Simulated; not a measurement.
# Cd2H4O4, PBE: a self-consistent calculation at fixed positions

Program: an electronic-structure code (development build), plane waves with its own PAW datasets. The cell is a crystal's, with a point defect. It was generated, and needn't be a real material.

## Input

Lengths are in Å, energies in eV and positions fractional. Keys for the starting density, mixing and convergence are left out.

```yaml
crystal:
  lattice:
    - [-0.014571, 0.022273, 3.47311]
    - [5.675492, -0.065976, 0.126356]
    - [2.77092, 4.836496, 1.831611]
  atoms:
    - { symbol: Cd, position: [0.848061, 0.848131, 0.304837] }
    - { symbol: Cd, position: [0.14885, 0.148503, 0.698232] }
    - { symbol: H, position: [0.15461, 0.67099, 0.68101] }
    - { symbol: H, position: [0.835982, 0.358461, 0.32451] }
    - { symbol: O, position: [0.833775, 0.487124, 0.013197] }
    - { symbol: O, position: [0.483288, 0.1131, 0.00524] }
    - { symbol: H, position: [0.205898, 0.603785, 0.553878] }
    - { symbol: O, position: [0.767534, 0.156232, 0.44494] }
    - { symbol: H, position: [0.253999, 0.677796, 0.997502] }
    - { symbol: O, position: [0.937877, 0.675668, 0.010319] }
kpoints:
  mp_grid: { grid: [6, 4, 4], shift: [0.5, 0.5, 0.5] }
magnetization:
  spin_polarized: false
scf:
  occupations: { method: fermi_dirac }
  lower_state_search: "off"
hamiltonian:
  pseudopotentials: { kind: paw }
  xc: pbe
basis:
  ecutwfc: 420
```

## Result

- Free energy: -18830.6999 eV per cell, -1883.0700 eV per atom (its zero depends on the PAW datasets)
- Energy extrapolated to zero smearing: -18830.6902 eV per cell
- Valence electrons: 68
- k-points at the start of the run: 48
- Spin: not polarised

Electrons near each atom are the smooth valence density's integral over a sphere (radii in Å: Cd 1.40, H 0.66, O 0.95). The spheres may overlap, only waves up to 11 Å⁻¹ are summed, and the values aren't ionic charges.

| Atom | Electrons |
|---|---|
| Cd 1 | 18.71 |
| Cd 2 | 18.74 |
| H 3 | 0.62 |
| H 4 | 0.99 |
| O 5 | 6.47 |
| O 6 | 5.49 |
| H 7 | 0.67 |
| O 8 | 5.80 |
| H 9 | 0.85 |
| O 10 | 6.58 |

Long-wave Fourier components of the smooth valence density, as its integral over the cell times exp(-iG·r), in electrons:

| h k l | d, Å | Re | Im |
|---|---|---|---|
| 0 1 0 | 4.952 | 17.6 | -2.48 |
| 0 0 1 | 4.857 | -0.67 | -2.37 |
| 0 1 1 | 4.850 | 10.9 | 4.28 |
| 1 0 1 | 3.284 | 20.1 | 0.47 |
| 1 0 0 | 3.256 | 19.6 | 8.76 |
| 1 1 1 | 2.986 | 13.9 | -1.22 |
| 1 -1 0 | 2.938 | 15.3 | -7.74 |
| 0 1 -1 | 2.842 | -27.4 | 4.06 |
| 0 2 1 | 2.837 | 28.9 | -1.95 |
| 0 1 2 | 2.784 | -22.3 | 1.14 |
| 1 1 0 | 2.545 | -10.6 | 3.69 |
| 1 1 2 | 2.543 | -13.0 | 6.08 |
| 1 -1 1 | 2.541 | -9.52 | -11.1 |
| 1 -1 -1 | 2.488 | -9.60 | -13.1 |

This state isn't known to be the ground state.
